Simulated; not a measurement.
# Sr2Ni2O4, r2SCAN: a self-consistent calculation at fixed positions

Program: an electronic-structure code (development build), plane waves with its own PAW datasets. The cell is disordered. It was generated, and needn't be a real material.

## Input

Lengths are in Å, energies in eV and positions fractional. Keys for the starting density, mixing and convergence are left out.

```yaml
crystal:
  lattice:
    - [4.207247, -1.065579, 0.706868]
    - [-0.322175, 4.766963, 0.027291]
    - [-1.198401, 0.145045, 5.635292]
  atoms:
    - { symbol: Sr, position: [0.198679, 0.320324, 0.683032] }
    - { symbol: Sr, position: [0.881813, 0.710883, 0.322293] }
    - { symbol: Ni, position: [0.516479, 0.103228, 0.348056] }
    - { symbol: Ni, position: [0.38559, 0.783858, 0.007904] }
    - { symbol: O, position: [0.660336, 0.185142, 0.87411] }
    - { symbol: O, position: [0.890533, 0.25704, 0.124823] }
    - { symbol: O, position: [0.449751, 0.377108, 0.079481] }
    - { symbol: O, position: [0.71368, 0.88878, 0.74409] }
kpoints:
  mp_grid: { grid: [4, 4, 3], shift: [0.0, 0.5, 0.0] }
magnetization:
  spin_polarized: false
scf:
  occupations: { method: cold, width: 0.0533 }
  lower_state_search: "off"
hamiltonian:
  pseudopotentials: { kind: paw }
  xc: r2scan
basis:
  ecutwfc: 500
```

## Result

- Free energy: -21065.9891 eV per cell, -2633.2486 eV per atom (its zero depends on the PAW datasets)
- Energy extrapolated to zero smearing: -21065.9896 eV per cell
- Valence electrons: 80
- k-points at the start of the run: 24
- Spin: not polarised

Electrons near each atom are the smooth valence density's integral over a sphere (radii in Å: Sr 1.40, Ni 1.38, O 0.95). The spheres may overlap, only waves up to 11 Å⁻¹ are summed, and the values aren't ionic charges.

| Atom | Electrons |
|---|---|
| Sr 1 | 8.13 |
| Sr 2 | 8.17 |
| Ni 3 | 17.65 |
| Ni 4 | 17.61 |
| O 5 | 5.50 |
| O 6 | 5.51 |
| O 7 | 5.57 |
| O 8 | 5.52 |

Long-wave Fourier components of the smooth valence density, as its integral over the cell times exp(-iG·r), in electrons:

| h k l | d, Å | Re | Im |
|---|---|---|---|
| 0 0 1 | 5.754 | 13.0 | -11.5 |
| 0 1 0 | 4.547 | 13.5 | -4.03 |
| 1 0 0 | 4.184 | -25.0 | 0.62 |
| 1 -1 0 | 3.688 | -18.9 | 5.15 |
| 0 1 1 | 3.624 | -6.37 | 5.78 |
| 0 1 -1 | 3.514 | -2.20 | 13.3 |
| 1 0 -1 | 3.444 | -10.5 | -13.6 |
| 1 0 1 | 3.328 | -5.38 | 0.52 |
| 1 -1 -1 | 3.189 | 6.27 | 2.42 |
| 1 -1 1 | 3.027 | -22.3 | 23.2 |
| 0 0 2 | 2.877 | 0.99 | 7.46 |
| 1 1 0 | 2.698 | -7.18 | 6.12 |
| 0 1 2 | 2.467 | -2.81 | 23.6 |
| 1 1 -1 | 2.447 | 15.8 | -16.2 |

This state isn't known to be the ground state.
